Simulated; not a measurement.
# PtTiO3, PBE0: a self-consistent calculation at fixed positions

Program: an electronic-structure code (development build), plane waves with its own PAW datasets. The cell is a known structure type with other elements put in, at an estimated volume. It was generated, and needn't be a real material.

## Input

Lengths are in Å, energies in eV and positions fractional. Keys for the starting density, mixing and convergence are left out.

```yaml
crystal:
  lattice:
    - [3.689245, 0.0, 0.0]
    - [0.0, 3.689245, 0.0]
    - [0.0, 0.0, 3.689245]
  atoms:
    - { symbol: Pt, position: [0.0, 0.0, 0.0], spin: 0.0 }
    - { symbol: Ti, position: [0.5, 0.5, 0.5], spin: 1.0 }
    - { symbol: O, position: [0.0, 0.5, 0.5], spin: 0.0 }
    - { symbol: O, position: [0.5, 0.0, 0.5], spin: 0.0 }
    - { symbol: O, position: [0.5, 0.5, 0.0], spin: 0.0 }
kpoints:
  mp_grid: { grid: [5, 5, 5], shift: [0, 0, 0] }
magnetization:
  spin_polarized: true
scf:
  occupations: { method: gaussian, width: 0.0471 }
hamiltonian:
  pseudopotentials: { kind: paw }
  xc: pbe0
basis:
  ecutwfc: 420
```

## Result

- Free energy: -16721.1579 eV per cell, -3344.2316 eV per atom (its zero depends on the PAW datasets)
- Energy extrapolated to zero smearing: -16721.1576 eV per cell
- Valence electrons: 48
- k-points at the start of the run: 10
- Spin: collinear
- Total spin moment of the cell: about 2.0 μB

Electrons near each atom are the smooth valence density's integral over a sphere (radii in Å: Pt 1.40, Ti 1.40, O 0.95). The spheres may overlap, only waves up to 11 Å⁻¹ are summed, and the values aren't ionic charges. The spin moments are the program's own, from other spheres that don't overlap.

| Atom | Electrons | Spin moment, μB |
|---|---|---|
| Pt 1 | 16.33 | 1.44 |
| Ti 2 | 13.22 | -0.02 |
| O 3 | 5.83 | 0.16 |
| O 4 | 5.83 | 0.16 |
| O 5 | 5.83 | 0.16 |

Long-wave Fourier components of the smooth valence density, as its integral over the cell times exp(-iG·r), in electrons:

| h k l | d, Å | Re | Im |
|---|---|---|---|
| 0 0 1 | 3.689 | -0.66 | 0.00 |
| 0 1 0 | 3.689 | -0.66 | 0.00 |
| 1 0 0 | 3.689 | -0.66 | 0.00 |
| 0 1 1 | 2.609 | 11.6 | 0.00 |
| 0 1 -1 | 2.609 | 11.7 | 0.00 |
| 1 0 1 | 2.609 | 11.7 | 0.00 |
| 1 0 -1 | 2.609 | 11.6 | 0.00 |
| 1 1 0 | 2.609 | 11.7 | 0.00 |
| 1 -1 0 | 2.609 | 11.6 | 0.00 |
| 1 1 1 | 2.130 | 12.0 | 0.00 |
| 1 1 -1 | 2.130 | 12.0 | 0.00 |
| 1 -1 1 | 2.130 | 12.0 | 0.00 |
| 1 -1 -1 | 2.130 | 12.0 | 0.00 |
| 0 0 2 | 1.845 | 18.1 | 0.00 |

This state isn't known to be the ground state. A hybrid can settle in a wrong state on a partly filled d or f shell, so these values are doubtful.
